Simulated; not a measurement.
# C2NH7, PBE: a self-consistent calculation at fixed positions

Program: an electronic-structure code (development build), plane waves with its own PAW datasets. The system is an isolated atom, molecule or cluster in a periodic box.

## Input

Lengths are in Å, energies in eV and positions fractional. Keys for the starting density, mixing and convergence are left out.

```yaml
crystal:
  lattice:
    - [11.598927, 0.0, 0.0]
    - [0.0, 11.270568, 0.0]
    - [0.0, 0.0, 12.200486]
  atoms:
    - { symbol: C, position: [0.5408746, 0.512235239, 0.537730785] }
    - { symbol: "N", position: [0.466377489, 0.481203499, 0.629430972] }
    - { symbol: C, position: [0.473731495, 0.509459675, 0.429529158] }
    - { symbol: H, position: [0.57615726, 0.59885586, 0.549078338] }
    - { symbol: H, position: [0.610212027, 0.451073587, 0.531816923] }
    - { symbol: H, position: [0.434152071, 0.40114414, 0.610627473] }
    - { symbol: H, position: [0.39604909, 0.539771929, 0.624771483] }
    - { symbol: H, position: [0.470040314, 0.417681362, 0.404575744] }
    - { symbol: H, position: [0.389787973, 0.545463561, 0.44419396] }
    - { symbol: H, position: [0.514940187, 0.564735969, 0.370569028] }
kpoints:
  mp_grid: { grid: [1, 1, 1], shift: [0.0, 0.0, 0.0] }
magnetization:
  spin_polarized: false
scf:
  occupations: { method: fixed }
  lower_state_search: "off"
hamiltonian:
  pseudopotentials: { kind: paw }
  xc: pbe
basis:
  ecutwfc: 420
```

## Result

- Free energy: -998.4859 eV per cell, -99.8486 eV per atom (its zero depends on the PAW datasets)
- Valence electrons: 20
- k-points at the start of the run: 1
- Spin: not polarised

Electrons near each atom are the smooth valence density's integral over a sphere (radii in Å: C 1.06, N 1.02, H 0.66). The spheres may overlap, only waves up to 11 Å⁻¹ are summed, and the values aren't ionic charges.

| Atom | Electrons |
|---|---|
| C 1 | 4.80 |
| N 2 | 5.46 |
| C 3 | 4.70 |
| H 4 | 0.92 |
| H 5 | 0.93 |
| H 6 | 1.00 |
| H 7 | 0.91 |
| H 8 | 0.89 |
| H 9 | 0.91 |
| H 10 | 0.91 |

Long-wave Fourier components of the smooth valence density, as its integral over the cell times exp(-iG·r), in electrons:

| h k l | d, Å | Re | Im |
|---|---|---|---|
| 0 0 1 | 12.200 | -16.2 | 3.07 |
| 1 0 0 | 11.599 | -18.3 | -1.24 |
| 0 1 0 | 11.271 | -18.7 | 0.07 |
| 1 0 1 | 8.406 | 15.1 | -2.14 |
| 1 0 -1 | 8.406 | 14.4 | 3.38 |
| 0 1 1 | 8.279 | 15.7 | -3.14 |
| 0 1 -1 | 8.279 | 14.5 | 2.70 |
| 1 1 0 | 8.083 | 16.8 | 1.17 |
| 1 -1 0 | 8.083 | 17.3 | 1.21 |
| 1 1 1 | 6.738 | -14.5 | 2.01 |
| 1 1 -1 | 6.738 | -12.7 | -2.89 |
| 1 -1 1 | 6.738 | -13.7 | 2.03 |
| 1 -1 -1 | 6.738 | -14.2 | -3.59 |
| 0 0 2 | 6.100 | 7.55 | -3.62 |

This state isn't known to be the ground state.
